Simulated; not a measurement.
# Mn2Sb4, r2SCAN +U with spin-orbit coupling: a self-consistent calculation at fixed positions

Program: an electronic-structure code (development build), plane waves with its own PAW datasets. The cell is a known structure type with other elements put in, at an estimated volume. It was generated, and needn't be a real material.

## Input

Lengths are in Å, energies in eV and positions fractional. Keys for the starting density, mixing and convergence are left out.

```yaml
crystal:
  lattice:
    - [5.928372, 0.0, 0.0]
    - [0.0, 6.648475, 0.0]
    - [0.0, 0.0, 3.166699]
  atoms:
    - { symbol: Mn, position: [0.0, 0.0, 0.0], spin: 4.5, spin_axis: [-0.02445, 0.3933, -0.91909] }
    - { symbol: Mn, position: [0.5, 0.5, 0.5], spin: 4.5, spin_axis: [-0.02445, 0.3933, -0.91909] }
    - { symbol: Sb, position: [0.1812, 0.359, 0.0] }
    - { symbol: Sb, position: [0.8188, 0.641, 0.0] }
    - { symbol: Sb, position: [0.6812, 0.141, 0.5] }
    - { symbol: Sb, position: [0.3188, 0.859, 0.5] }
kpoints:
  mp_grid: { grid: [3, 3, 6], shift: [0.0, 0.0, 0.5] }
magnetization:
  noncollinear: true
  spin_orbit: true
scf:
  occupations: { method: fermi_dirac, width: 0.0415 }
hamiltonian:
  pseudopotentials: { kind: paw_fr }
  xc: r2scan
  hubbard:
    projectors: all-electron-ortho-atomic
    sites: [{ species: Mn, l: d, u_eff: 5.28 }]
basis:
  ecutwfc: 500
```

## Result

- Free energy: -33754.6241 eV per cell, -5625.7707 eV per atom (its zero depends on the PAW datasets)
- Energy extrapolated to zero smearing: -33754.6185 eV per cell
- Valence electrons: 90
- k-points at the start of the run: 27
- Spin: spinor wavefunctions
- Total spin moment of the cell: about (-0.2, 3.4, -8.0) μB

Electrons near each atom are the smooth valence density's integral over a sphere (radii in Å: Mn 1.40, Sb 1.40). The spheres may overlap, only waves up to 11 Å⁻¹ are summed, and the values aren't ionic charges. The spin moments are the program's own, under a smooth weight round each atom that overlaps its neighbours', so an atom can show some of a neighbour's spin and they needn't add up to the total.

| Atom | Electrons | Spin moment (x, y, z), μB |
|---|---|---|
| Mn 1 | 14.45 | -0.10, 1.57, -3.68 |
| Mn 2 | 14.45 | -0.10, 1.57, -3.68 |
| Sb 3 | 13.33 | 0.00, -0.01, 0.02 |
| Sb 4 | 13.33 | 0.00, -0.01, 0.02 |
| Sb 5 | 13.33 | 0.00, -0.01, 0.02 |
| Sb 6 | 13.33 | 0.00, -0.01, 0.02 |

Eigenvalues of the Hubbard occupation matrices (spin and orbital together):

- Mn 1 3d: 0.02 0.02 0.05 0.16 0.23 0.96 0.97 0.99 0.99 0.99
- Mn 2 3d: 0.02 0.02 0.05 0.16 0.23 0.96 0.97 0.99 0.99 0.99

Long-wave Fourier components of the smooth valence density, as its integral over the cell times exp(-iG·r), in electrons:

| h k l | d, Å | Re | Im |
|---|---|---|---|
| 1 1 0 | 4.425 | 12.6 | 0.00 |
| 1 -1 0 | 4.425 | 12.6 | 0.00 |
| 0 2 0 | 3.324 | 14.2 | 0.00 |
| 2 0 0 | 2.964 | -2.40 | 0.00 |
| 1 2 0 | 2.900 | 30.7 | 0.00 |
| 1 -2 0 | 2.900 | -30.7 | 0.00 |
| 0 1 1 | 2.859 | -1.52 | 0.00 |
| 0 1 -1 | 2.859 | -1.52 | 0.00 |
| 1 0 1 | 2.793 | 33.8 | 0.00 |
| 1 0 -1 | 2.793 | 33.8 | 0.00 |
| 2 1 0 | 2.707 | -19.2 | 0.00 |
| 2 -1 0 | 2.707 | 19.2 | 0.00 |
| 1 1 1 | 2.575 | -21.8 | 0.00 |
| 1 1 -1 | 2.575 | -21.8 | 0.00 |

This state isn't known to be the ground state.
